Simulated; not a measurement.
# Ge4Tb4Pt4, r2SCAN: a self-consistent calculation at fixed positions

Program: an electronic-structure code (development build), plane waves with its own PAW datasets. The cell is a slab in vacuum. It was generated, and needn't be a real material.

## Input

Lengths are in Å, energies in eV and positions fractional. Keys for the starting density, mixing and convergence are left out.

```yaml
crystal:
  lattice:
    - [4.448769, 0.0, 0.0]
    - [-0.057998, 7.690554, 0.0]
    - [0.0, 0.0, 20.131012]
  atoms:
    - { symbol: Ge, position: [0.303221, 0.432909, 0.026192] }
    - { symbol: Ge, position: [0.792711, 0.906845, 0.333159] }
    - { symbol: Ge, position: [0.283509, 0.087359, 0.197287] }
    - { symbol: Ge, position: [0.732897, 0.579209, 0.159296] }
    - { symbol: Tb, position: [0.255162, 0.699525, 0.264798] }
    - { symbol: Tb, position: [0.752633, 0.179338, 0.096494] }
    - { symbol: Tb, position: [0.272959, 0.791683, 0.08842] }
    - { symbol: Tb, position: [0.739754, 0.290988, 0.268666] }
    - { symbol: Pt, position: [0.241794, 0.09036, 0.341645] }
    - { symbol: Pt, position: [0.781888, 0.612866, 0.019974] }
    - { symbol: Pt, position: [0.285973, 0.38806, 0.167451] }
    - { symbol: Pt, position: [0.771021, 0.89362, 0.189737] }
kpoints:
  mp_grid: { grid: [4, 3, 1], shift: [0.0, 0.5, 0.0] }
magnetization:
  spin_polarized: false
scf:
  occupations: { method: fermi_dirac }
  lower_state_search: standard
hamiltonian:
  pseudopotentials: { kind: paw }
  xc: r2scan
basis:
  ecutwfc: 500
```

## Result

- Free energy: -107169.6424 eV per cell, -8930.8035 eV per atom (its zero depends on the PAW datasets)
- Energy extrapolated to zero smearing: -107169.2817 eV per cell
- Valence electrons: 204
- k-points at the start of the run: 7
- Spin: not polarised

Electrons near each atom are the smooth valence density's integral over a sphere (radii in Å: Ge 1.40, Tb 1.40, Pt 1.40). The spheres may overlap, only waves up to 11 Å⁻¹ are summed, and the values aren't ionic charges.

| Atom | Electrons |
|---|---|
| Ge 1 | 12.80 |
| Ge 2 | 12.86 |
| Ge 3 | 13.18 |
| Ge 4 | 13.11 |
| Tb 5 | 16.79 |
| Tb 6 | 16.81 |
| Tb 7 | 16.82 |
| Tb 8 | 16.78 |
| Pt 9 | 16.88 |
| Pt 10 | 16.92 |
| Pt 11 | 17.15 |
| Pt 12 | 17.12 |

Long-wave Fourier components of the smooth valence density, as its integral over the cell times exp(-iG·r), in electrons:

| h k l | d, Å | Re | Im |
|---|---|---|---|
| 0 0 1 | 20.131 | 69.4 | -146 |
| 0 0 2 | 10.066 | -42.6 | -53.8 |
| 0 1 0 | 7.691 | 2.54 | 3.55 |
| 0 1 1 | 7.184 | -32.5 | -8.39 |
| 0 1 -1 | 7.184 | -28.4 | 24.6 |
| 0 0 3 | 6.710 | 5.08 | -3.22 |
| 0 1 2 | 6.111 | -23.6 | 29.0 |
| 0 1 -2 | 6.111 | -30.0 | -13.3 |
| 0 1 3 | 5.056 | 1.95 | 5.86 |
| 0 1 -3 | 5.056 | -1.51 | 4.51 |
| 0 0 4 | 5.033 | 2.41 | -21.8 |
| 1 0 0 | 4.449 | -5.41 | 0.52 |
| 1 0 1 | 4.344 | -8.21 | 9.01 |
| 1 0 -1 | 4.344 | -5.08 | 1.67 |

This state isn't known to be the ground state.
